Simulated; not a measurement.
# Sr2MoFeO6, r2SCAN +U: a self-consistent calculation at fixed positions

Program: an electronic-structure code (development build), plane waves with its own PAW datasets. The cell is a slab in vacuum. It was generated, and needn't be a real material.

## Input

Lengths are in Å, energies in eV and positions fractional. Keys for the starting density, mixing and convergence are left out.

```yaml
crystal:
  lattice:
    - [5.623147, 0.0, 0.0]
    - [-0.055092, 5.54053, 0.0]
    - [0.0, 0.0, 14.594031]
  atoms:
    - { symbol: Sr, position: [0.884204, 0.369325, 0.072117] }
    - { symbol: Sr, position: [0.38849, 0.888519, 0.07544] }
    - { symbol: Mo, position: [0.878882, 0.889232, 0.209065], spin: 2.0 }
    - { symbol: Fe, position: [0.392624, 0.369717, 0.211787], spin: 4.0 }
    - { symbol: O, position: [0.372875, 0.370706, 0.084597] }
    - { symbol: O, position: [0.886434, 0.878672, 0.066474] }
    - { symbol: O, position: [0.638496, 0.628594, 0.200144] }
    - { symbol: O, position: [0.656042, 0.13997, 0.206096] }
    - { symbol: O, position: [0.135244, 0.11718, 0.20969] }
    - { symbol: O, position: [0.123785, 0.624362, 0.207971] }
kpoints:
  mp_grid: { grid: [3, 3, 1], shift: [0.5, 0.0, 0.0] }
magnetization:
  spin_polarized: true
scf:
  occupations: { method: fermi_dirac }
hamiltonian:
  pseudopotentials: { kind: paw }
  xc: r2scan
  hubbard:
    projectors: all-electron-ortho-atomic
    sites: [{ species: Fe, l: d, u_eff: 6.76 }]
basis:
  ecutwfc: 500
```

## Result

- Free energy: -19977.0714 eV per cell, -1997.7071 eV per atom (its zero depends on the PAW datasets)
- Energy extrapolated to zero smearing: -19977.0672 eV per cell
- Valence electrons: 86
- k-points at the start of the run: 5
- Spin: collinear
- Total spin moment of the cell: about 4.0 μB

Electrons near each atom are the smooth valence density's integral over a sphere (radii in Å: Sr 1.40, Mo 1.40, Fe 1.40, O 0.95). The spheres may overlap, only waves up to 11 Å⁻¹ are summed, and the values aren't ionic charges. The spin moments are the program's own, from other spheres that don't overlap.

| Atom | Electrons | Spin moment, μB |
|---|---|---|
| Sr 1 | 7.97 | 0.00 |
| Sr 2 | 7.97 | 0.00 |
| Mo 3 | 13.07 | 0.04 |
| Fe 4 | 15.95 | 3.28 |
| O 5 | 5.65 | -0.01 |
| O 6 | 5.60 | 0.00 |
| O 7 | 5.70 | 0.01 |
| O 8 | 5.75 | 0.02 |
| O 9 | 5.71 | 0.01 |
| O 10 | 5.63 | 0.01 |

Eigenvalues of the Hubbard occupation matrices (spin up; spin down):

- Fe 4 3d: 0.97 0.98 0.99 0.99 0.99; 0.03 0.04 0.09 0.11 0.95

Long-wave Fourier components of the smooth valence density, as the integral over the cell of the density times exp(-iG·r), in electrons:

| h k l | d, Å | Re | Im |
|---|---|---|---|
| 0 0 1 | 14.594 | 41.3 | -65.4 |
| 0 0 2 | 7.297 | -26.8 | -48.3 |
| 1 0 0 | 5.623 | -1.84 | -0.68 |
| 0 1 0 | 5.540 | -0.56 | -4.12 |
| 1 0 1 | 5.247 | -1.34 | 2.71 |
| 1 0 -1 | 5.247 | 0.96 | -2.02 |
| 0 1 1 | 5.180 | -3.44 | 0.15 |
| 0 1 -1 | 5.180 | 4.36 | -2.40 |
| 0 0 3 | 4.865 | -28.5 | 7.78 |
| 1 0 2 | 4.454 | 2.46 | 3.32 |
| 1 0 -2 | 4.454 | 3.03 | 0.02 |
| 0 1 2 | 4.413 | 0.18 | 3.80 |
| 0 1 -2 | 4.413 | 4.28 | 2.67 |
| 1 -1 0 | 3.966 | 20.4 | -1.40 |

This state isn't known to be the ground state.
